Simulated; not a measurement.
# TlTa, r2SCAN: a self-consistent calculation at fixed positions

Program: an electronic-structure code (development build), plane waves with its own PAW datasets. The cell is a known structure type with other elements put in, at an estimated volume. It was generated, and needn't be a real material.

## Input

Lengths are in Å, energies in eV and positions fractional. Keys for the starting density, mixing and convergence are left out.

```yaml
crystal:
  lattice:
    - [0.0, 2.952381, 2.952381]
    - [2.952381, 0.0, 2.952381]
    - [2.952381, 2.952381, 0.0]
  atoms:
    - { symbol: Tl, position: [0.0, 0.0, 0.0] }
    - { symbol: Ta, position: [0.5, 0.5, 0.5] }
kpoints:
  mp_grid: { grid: [5, 5, 5], shift: [0.0, 0.0, 0.0] }
magnetization:
  spin_polarized: false
scf:
  occupations: { method: fermi_dirac }
  lower_state_search: "off"
hamiltonian:
  pseudopotentials: { kind: paw }
  xc: r2scan
basis:
  ecutwfc: 500
```

## Result

- Free energy: -21400.3345 eV per cell, -10700.1672 eV per atom (its zero depends on the PAW datasets)
- Energy extrapolated to zero smearing: -21400.3170 eV per cell
- Valence electrons: 26
- k-points at the start of the run: 10
- Spin: not polarised

Electrons near each atom are the smooth valence density's integral over a sphere (radii in Å: Tl 1.40, Ta 1.40). The spheres may overlap, only waves up to 11 Å⁻¹ are summed, and the values aren't ionic charges.

| Atom | Electrons |
|---|---|
| Tl 1 | 11.54 |
| Ta 2 | 10.78 |

Long-wave Fourier components of the smooth valence density, as its integral over the cell times exp(-iG·r), in electrons:

| h k l | d, Å | Re | Im |
|---|---|---|---|
| 0 0 1 | 3.409 | 0.49 | 0.00 |
| 0 1 0 | 3.409 | 0.49 | 0.00 |
| 1 0 0 | 3.409 | 0.49 | 0.00 |
| 1 1 1 | 3.409 | 0.49 | 0.00 |
| 0 1 1 | 2.952 | 13.1 | 0.00 |
| 1 0 1 | 2.952 | 13.1 | 0.00 |
| 1 1 0 | 2.952 | 13.1 | 0.00 |
| 0 1 -1 | 2.088 | 7.87 | 0.00 |
| 1 0 -1 | 2.088 | 7.87 | 0.00 |
| 1 1 2 | 2.088 | 7.87 | 0.00 |
| 1 2 1 | 2.088 | 7.87 | 0.00 |
| 1 -1 0 | 2.088 | 7.87 | 0.00 |
| 2 1 1 | 2.088 | 7.87 | 0.00 |
| 0 1 2 | 1.780 | 0.19 | 0.00 |

This state isn't known to be the ground state.
